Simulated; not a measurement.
# TbO2, r2SCAN: a self-consistent calculation at fixed positions

Program: an electronic-structure code (development build), plane waves with its own PAW datasets. The cell is a known structure type with other elements put in, at an estimated volume. It was generated, and needn't be a real material.

## Input

Lengths are in Å, energies in eV and positions fractional. Keys for the starting density, mixing and convergence are left out.

```yaml
crystal:
  lattice:
    - [0.0, 2.56283867, 2.56283867]
    - [2.56283867, 0.0, 2.56283867]
    - [2.56283867, 2.56283867, 0.0]
  atoms:
    - { symbol: Tb, position: [0.0, 0.0, 0.0], spin: 7.0 }
    - { symbol: O, position: [0.25, 0.25, 0.25] }
    - { symbol: O, position: [0.75, 0.75, 0.75] }
kpoints:
  mp_grid: { grid: [6, 6, 6], shift: [0.0, 0.0, 0.0] }
magnetization:
  spin_polarized: true
scf:
  occupations: { method: fermi_dirac, width: 0.0316 }
hamiltonian:
  pseudopotentials: { kind: paw }
  xc: r2scan
basis:
  ecutwfc: 500
```

## Result

- Free energy: -11098.8691 eV per cell, -3699.6230 eV per atom (its zero depends on the PAW datasets)
- Energy extrapolated to zero smearing: -11098.8691 eV per cell
- Valence electrons: 31
- k-points at the start of the run: 16
- Spin: collinear
- Total spin moment of the cell: about 7.0 μB

Electrons near each atom are the smooth valence density's integral over a sphere (radii in Å: Tb 1.40, O 0.95). The spheres may overlap, only waves up to 11 Å⁻¹ are summed, and the values aren't ionic charges. The spin moments are the program's own, from other spheres that don't overlap.

| Atom | Electrons | Spin moment, μB |
|---|---|---|
| Tb 1 | 17.02 | 6.42 |
| O 2 | 5.81 | 0.25 |
| O 3 | 5.81 | 0.25 |

Long-wave Fourier components of the smooth valence density, as its integral over the cell times exp(-iG·r), in electrons:

| h k l | d, Å | Re | Im |
|---|---|---|---|
| 0 0 1 | 2.959 | 11.3 | 0.00 |
| 0 1 0 | 2.959 | 11.3 | 0.00 |
| 1 0 0 | 2.959 | 11.3 | 0.00 |
| 1 1 1 | 2.959 | 11.3 | 0.00 |
| 0 1 1 | 2.563 | 1.77 | 0.00 |
| 1 0 1 | 2.563 | 1.77 | 0.00 |
| 1 1 0 | 2.563 | 1.77 | 0.00 |
| 1 2 1 | 1.812 | 11.7 | 0.00 |
| 2 1 1 | 1.812 | 11.7 | 0.00 |
| 0 1 -1 | 1.812 | 11.7 | 0.00 |
| 1 0 -1 | 1.812 | 11.7 | 0.00 |
| 1 1 2 | 1.812 | 11.7 | 0.00 |
| 1 -1 0 | 1.812 | 11.7 | 0.00 |
| 0 1 2 | 1.545 | 4.76 | 0.00 |

This state isn't known to be the ground state. An open f shell has many self-consistent states, and a run often ends in a higher one.
